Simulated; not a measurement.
# GePr, PBE: a self-consistent calculation at fixed positions

Program: an electronic-structure code (development build), plane waves with its own PAW datasets. The cell is a known structure type with other elements put in, then strained and with its atoms displaced. It was generated, and needn't be a real material.

## Input

Lengths are in Å, energies in eV and positions fractional. Keys for the starting density, mixing and convergence are left out.

```yaml
crystal:
  lattice:
    - [-0.005759, 3.041109, 3.042579]
    - [3.04245, -0.001531, 3.03835]
    - [3.030903, 3.025334, 0.010016]
  atoms:
    - { symbol: Ge, position: [0.497593, 0.506828, 0.513788] }
    - { symbol: Pr, position: [0.989459, 0.982775, 0.002858] }
kpoints:
  mp_grid: { grid: [5, 5, 5], shift: [0.5, 0.5, 0.5] }
magnetization:
  spin_polarized: false
scf:
  occupations: { method: fermi_dirac }
  lower_state_search: "off"
hamiltonian:
  pseudopotentials: { kind: paw }
  xc: pbe
basis:
  ecutwfc: 420
```

## Result

- Free energy: -11230.3061 eV per cell, -5615.1531 eV per atom (its zero depends on the PAW datasets)
- Energy extrapolated to zero smearing: -11230.1223 eV per cell
- Valence electrons: 27
- k-points at the start of the run: 63
- Spin: not polarised

Electrons near each atom are the smooth valence density's integral over a sphere (radii in Å: Ge 1.40, Pr 1.40). The spheres may overlap, only waves up to 11 Å⁻¹ are summed, and the values aren't ionic charges.

| Atom | Electrons |
|---|---|
| Ge 1 | 12.95 |
| Pr 2 | 10.36 |

Long-wave Fourier components of the smooth valence density, as the integral over the cell of the density times exp(-iG·r), in electrons:

| h k l | d, Å | Re | Im |
|---|---|---|---|
| 1 0 0 | 3.516 | -3.81 | 0.29 |
| 0 1 0 | 3.509 | -3.83 | 1.20 |
| 1 1 1 | 3.507 | -3.82 | 2.29 |
| 0 0 1 | 3.492 | -3.77 | 0.80 |
| 0 1 1 | 3.039 | 15.3 | -0.78 |
| 1 1 0 | 3.035 | 15.3 | 0.68 |
| 1 0 1 | 3.034 | 15.3 | -0.44 |
| 1 -1 0 | 2.153 | 10.6 | 0.32 |
| 2 1 1 | 2.151 | 10.5 | -0.10 |
| 1 2 1 | 2.150 | 10.4 | -0.42 |
| 1 0 -1 | 2.146 | 10.6 | 1.03 |
| 1 1 2 | 2.141 | 10.4 | -1.11 |
| 0 1 -1 | 2.141 | 10.5 | 0.70 |
| 0 2 1 | 1.835 | -4.85 | 1.52 |

This state isn't known to be the ground state. Spin polarisation was switched off, and a magnetic state may lie much lower.
